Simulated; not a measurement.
# Co8Ti2Ho2, PBE: a self-consistent calculation at fixed positions

Program: an electronic-structure code (development build), plane waves with its own PAW datasets. The cell is a known structure type with other elements put in, at an estimated volume. It was generated, and needn't be a real material.

## Input

Lengths are in Å, energies in eV and positions fractional. Keys for the starting density, mixing and convergence are left out.

```yaml
crystal:
  lattice:
    - [3.35469891, 6.70939783, 3.35469891]
    - [3.35469891, 0.0, 3.35469891]
    - [-3.35469891, 0.0, 3.35469891]
  atoms:
    - { symbol: Co, position: [0.37423, 0.37423, 0.0], spin: 3.0 }
    - { symbol: Co, position: [0.87423, 0.37423, 0.5], spin: 3.0 }
    - { symbol: Co, position: [0.12577, 0.37423, 0.75154], spin: 3.0 }
    - { symbol: Co, position: [0.62577, 0.37423, 0.25154], spin: 3.0 }
    - { symbol: Co, position: [0.12577, 0.37423, 0.24846], spin: 3.0 }
    - { symbol: Co, position: [0.62577, 0.37423, 0.74846], spin: 3.0 }
    - { symbol: Co, position: [0.37423, 0.87731, 0.0], spin: 3.0 }
    - { symbol: Co, position: [0.87423, 0.87731, 0.5], spin: 3.0 }
    - { symbol: Ti, position: [0.0, 0.0, 0.0], spin: 1.0 }
    - { symbol: Ti, position: [0.5, 0.0, 0.5], spin: 1.0 }
    - { symbol: Ho, position: [0.25, 0.75, 0.5], spin: 4.0 }
    - { symbol: Ho, position: [0.75, 0.75, 0.0], spin: 4.0 }
kpoints:
  mp_grid: { grid: [3, 5, 4], shift: [0.0, 0.5, 0.0] }
magnetization:
  spin_polarized: true
scf:
  occupations: { method: fermi_dirac }
hamiltonian:
  pseudopotentials: { kind: paw }
  xc: pbe
basis:
  ecutwfc: 420
```

## Result

- Free energy: -68648.8683 eV per cell, -5720.7390 eV per atom (its zero depends on the PAW datasets)
- Energy extrapolated to zero smearing: -68648.5642 eV per cell
- Valence electrons: 202
- k-points at the start of the run: 31 (the crystal's symmetry wasn't imposed)
- Spin: collinear

Electrons near each atom are the smooth valence density's integral over a sphere (radii in Å: Co 1.39, Ti 1.40, Ho 1.40). The spheres may overlap, only waves up to 11 Å⁻¹ are summed, and the values aren't ionic charges. The spin moments are the program's own, from other spheres that don't overlap.

| Atom | Electrons | Spin moment, μB |
|---|---|---|
| Co 1 | 17.11 | 0.42 |
| Co 2 | 17.11 | 0.36 |
| Co 3 | 17.11 | 0.39 |
| Co 4 | 17.11 | 0.39 |
| Co 5 | 17.11 | 0.39 |
| Co 6 | 17.11 | 0.39 |
| Co 7 | 17.11 | 0.34 |
| Co 8 | 17.11 | 0.40 |
| Ti 9 | 10.97 | -0.25 |
| Ti 10 | 10.97 | -0.25 |
| Ho 11 | 19.28 | 3.73 |
| Ho 12 | 19.28 | 3.73 |

Long-wave Fourier components of the smooth valence density, as its integral over the cell times exp(-iG·r), in electrons:

| h k l | d, Å | Re | Im |
|---|---|---|---|
| 0 1 0 | 3.874 | -21.9 | -8.93 |
| 1 0 -1 | 3.874 | -21.9 | -8.93 |
| 2 1 0 | 3.874 | -21.9 | 8.93 |
| 1 0 1 | 3.874 | -21.9 | -8.93 |
| 2 0 0 | 3.355 | -14.3 | -0.01 |
| 1 1 1 | 3.355 | -14.3 | 0.00 |
| 1 1 -1 | 3.355 | -14.3 | 0.00 |
| 3 1 -1 | 2.372 | 33.8 | 0.00 |
| 1 -1 1 | 2.372 | 33.8 | 0.00 |
| 1 -1 -1 | 2.372 | 33.8 | 0.00 |
| 3 1 1 | 2.372 | 33.8 | 0.00 |
| 2 2 0 | 2.372 | 33.8 | 0.00 |
| 0 0 2 | 2.372 | 33.8 | 0.00 |
| 2 -1 0 | 2.023 | 37.1 | 45.9 |

This state isn't known to be the ground state. An open f shell has many self-consistent states, and a run often ends in a higher one.
